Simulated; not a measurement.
# Fe10Si6, LDA: a self-consistent calculation at fixed positions

Program: an electronic-structure code (development build), plane waves with its own PAW datasets. The cell is disordered. It was generated, and needn't be a real material.

## Input

Lengths are in Å, energies in eV and positions fractional. Keys for the starting density, mixing and convergence are left out.

```yaml
crystal:
  lattice:
    - [6.767153, 0.510697, 0.328212]
    - [0.543281, 5.23469, -0.237023]
    - [-0.455929, 0.549878, 5.337981]
  atoms:
    - { symbol: Fe, position: [0.071029, 0.97404, 0.377092] }
    - { symbol: Fe, position: [0.323588, 0.260713, 0.259808] }
    - { symbol: Fe, position: [0.148011, 0.64694, 0.097548] }
    - { symbol: Fe, position: [0.824472, 0.191201, 0.634832] }
    - { symbol: Fe, position: [0.675776, 0.509939, 0.340523] }
    - { symbol: Fe, position: [0.340829, 0.106399, 0.665483] }
    - { symbol: Fe, position: [0.354785, 0.662825, 0.463297] }
    - { symbol: Fe, position: [0.614021, 0.959183, 0.411019] }
    - { symbol: Fe, position: [0.577998, 0.125312, 0.987095] }
    - { symbol: Fe, position: [0.986994, 0.5845, 0.522621] }
    - { symbol: Si, position: [0.087063, 0.921807, 0.788291] }
    - { symbol: Si, position: [0.522017, 0.750307, 0.830798] }
    - { symbol: Si, position: [0.974055, 0.342472, 0.203138] }
    - { symbol: Si, position: [0.747001, 0.450893, 0.939978] }
    - { symbol: Si, position: [0.087454, 0.324724, 0.852944] }
    - { symbol: Si, position: [0.815148, 0.789121, 0.105811] }
kpoints:
  mp_grid: { grid: [3, 4, 4], shift: [0.5, 0.5, 0.5] }
magnetization:
  spin_polarized: false
scf:
  occupations: { method: fermi_dirac }
  lower_state_search: "off"
hamiltonian:
  pseudopotentials: { kind: paw }
  xc: lda
basis:
  ecutwfc: 420
```

## Result

- Free energy: -47843.5975 eV per cell, -2990.2248 eV per atom (its zero depends on the PAW datasets)
- Energy extrapolated to zero smearing: -47843.1795 eV per cell
- Valence electrons: 184
- k-points at the start of the run: 24
- Spin: not polarised

Electrons near each atom are the smooth valence density's integral over a sphere (radii in Å: Fe 1.40, Si 1.40). The spheres may overlap, only waves up to 11 Å⁻¹ are summed, and the values aren't ionic charges.

| Atom | Electrons |
|---|---|
| Fe 1 | 16.57 |
| Fe 2 | 16.12 |
| Fe 3 | 16.70 |
| Fe 4 | 16.44 |
| Fe 5 | 16.44 |
| Fe 6 | 16.50 |
| Fe 7 | 15.99 |
| Fe 8 | 16.10 |
| Fe 9 | 16.33 |
| Fe 10 | 16.31 |
| Si 11 | 4.43 |
| Si 12 | 4.01 |
| Si 13 | 5.11 |
| Si 14 | 4.90 |
| Si 15 | 4.63 |
| Si 16 | 4.41 |

Long-wave Fourier components of the smooth valence density, as its integral over the cell times exp(-iG·r), in electrons:

| h k l | d, Å | Re | Im |
|---|---|---|---|
| 1 0 0 | 6.684 | -4.39 | -7.69 |
| 0 0 1 | 5.375 | -40.6 | -25.2 |
| 0 1 0 | 5.179 | 8.49 | -7.80 |
| 1 1 0 | 4.497 | -5.76 | 14.8 |
| 1 0 -1 | 4.269 | 1.73 | -4.81 |
| 1 0 1 | 4.114 | -12.8 | 1.59 |
| 0 1 1 | 3.835 | 11.6 | 5.42 |
| 1 -1 0 | 3.783 | -24.7 | -13.8 |
| 0 1 -1 | 3.633 | -16.0 | -23.4 |
| 1 1 1 | 3.486 | 1.94 | 20.2 |
| 1 1 -1 | 3.413 | -14.2 | 23.1 |
| 2 0 0 | 3.342 | -3.62 | -10.4 |
| 1 -1 -1 | 3.186 | -2.07 | 13.0 |
| 2 1 0 | 3.066 | 29.0 | 5.46 |

This state isn't known to be the ground state.
